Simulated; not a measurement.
# SiB6, r2SCAN0: a self-consistent calculation at fixed positions

Program: an electronic-structure code (development build), plane waves with its own PAW datasets. The cell is a known structure type with other elements put in, then strained and with its atoms displaced. It was generated, and needn't be a real material.

## Input

Lengths are in Å, energies in eV and positions fractional. Keys for the starting density, mixing and convergence are left out.

```yaml
crystal:
  lattice:
    - [3.865314, -0.01329, -0.00144]
    - [-0.01329, 3.837731, -0.02238]
    - [-0.00144, -0.02238, 3.902561]
  atoms:
    - { symbol: Si, position: [0.003768, 0.003498, 0.994433] }
    - { symbol: B, position: [0.501595, 0.516585, 0.197093] }
    - { symbol: B, position: [0.513132, 0.490809, 0.802854] }
    - { symbol: B, position: [0.2075, 0.500408, 0.49542] }
    - { symbol: B, position: [0.79549, 0.497256, 0.490679] }
    - { symbol: B, position: [0.523739, 0.192831, 0.506973] }
    - { symbol: B, position: [0.491048, 0.805277, 0.494447] }
kpoints:
  mp_grid: { grid: [3, 3, 3], shift: [0, 0, 0] }
magnetization:
  spin_polarized: false
scf:
  occupations: { method: fermi_dirac }
hamiltonian:
  pseudopotentials: { kind: paw }
  xc: r2scan0
basis:
  ecutwfc: 500
```

## Result

The hybrid ran on the mesh above. Its free energy and density were then corrected to a 5×5×5 mesh, by adding the change that an r2SCAN run showed between the two meshes.

- Free energy: -1572.6494 eV per cell, -224.6642 eV per atom (its zero depends on the PAW datasets)
- Valence electrons: 22
- k-points at the start of the run: 14
- Spin: not polarised

Electrons near each atom are the smooth valence density's integral over a sphere (radii in Å: Si 1.40, B 1.15). The spheres may overlap, only waves up to 11 Å⁻¹ are summed, and the values aren't ionic charges.

| Atom | Electrons |
|---|---|
| Si 1 | 2.59 |
| B 2 | 4.12 |
| B 3 | 4.05 |
| B 4 | 4.04 |
| B 5 | 4.17 |
| B 6 | 4.15 |
| B 7 | 4.19 |

Long-wave Fourier components of the smooth valence density, as its integral over the cell times exp(-iG·r), in electrons:

| h k l | d, Å | Re | Im |
|---|---|---|---|
| 0 0 1 | 3.902 | -4.99 | -0.11 |
| 1 0 0 | 3.865 | -5.11 | 0.32 |
| 0 1 0 | 3.837 | -4.84 | 0.04 |
| 0 1 -1 | 2.752 | 1.23 | -0.13 |
| 1 0 -1 | 2.747 | 1.74 | -0.09 |
| 1 0 1 | 2.745 | 1.62 | -0.12 |
| 1 -1 0 | 2.733 | 1.33 | 0.00 |
| 0 1 1 | 2.720 | 1.71 | 0.16 |
| 1 1 0 | 2.714 | 1.81 | -0.20 |
| 1 -1 1 | 2.247 | 2.35 | -0.05 |
| 1 1 -1 | 2.237 | 1.85 | -0.07 |
| 1 -1 -1 | 2.230 | 1.80 | -0.06 |
| 1 1 1 | 2.219 | 1.45 | -0.02 |
| 0 0 2 | 1.951 | 1.35 | 0.09 |

This state isn't known to be the ground state.
